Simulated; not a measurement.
# Rb, PBE: a self-consistent calculation at fixed positions

Program: an electronic-structure code (development build), plane waves with its own PAW datasets. The system is an isolated atom, molecule or cluster in a periodic box.

## Input

Lengths are in Å, energies in eV and positions fractional. Keys for the starting density, mixing and convergence are left out.

```yaml
crystal:
  lattice:
    - [5.799697, 0.0, 0.0]
    - [0.0, 6.258535, 0.0]
    - [0.0, 0.0, 6.077317]
  atoms:
    - { symbol: Rb, position: [0.8261, 0.701861, 0.572585] }
kpoints:
  mp_grid: { grid: [1, 1, 1], shift: [0.0, 0.0, 0.0] }
magnetization:
  spin_polarized: false
scf:
  occupations: { method: fermi_dirac }
  lower_state_search: "off"
hamiltonian:
  pseudopotentials: { kind: paw }
  xc: pbe
basis:
  ecutwfc: 420
```

## Result

- Free energy: -3267.7306 eV per cell, -3267.7306 eV per atom (its zero depends on the PAW datasets)
- Energy extrapolated to zero smearing: -3267.6613 eV per cell
- Valence electrons: 9
- k-points at the start of the run: 1
- Spin: not polarised

Electrons near each atom are the smooth valence density's integral over a sphere (radii in Å: Rb 1.40). The spheres may overlap, only waves up to 11 Å⁻¹ are summed, and the values aren't ionic charges.

| Atom | Electrons |
|---|---|
| Rb 1 | 7.41 |

Long-wave Fourier components of the smooth valence density, as its integral over the cell times exp(-iG·r), in electrons:

| h k l | d, Å | Re | Im |
|---|---|---|---|
| 0 1 0 | 6.258 | -2.09 | 6.70 |
| 0 0 1 | 6.077 | -6.22 | 3.05 |
| 1 0 0 | 5.800 | 3.12 | 6.02 |
| 0 1 1 | 4.360 | -0.90 | -5.82 |
| 0 1 -1 | 4.360 | 4.05 | -4.27 |
| 1 1 0 | 4.254 | -5.70 | 1.01 |
| 1 -1 0 | 4.254 | 4.11 | -4.07 |
| 1 0 1 | 4.196 | -4.61 | -3.41 |
| 1 0 -1 | 4.196 | -0.13 | -5.73 |
| 1 1 1 | 3.485 | 3.99 | -2.92 |
| 1 1 -1 | 3.485 | 4.75 | 1.37 |
| 1 -1 1 | 3.485 | -1.62 | 4.67 |
| 1 -1 -1 | 3.485 | -4.69 | 1.58 |
| 0 2 0 | 3.129 | -3.64 | -2.52 |

This state isn't known to be the ground state.
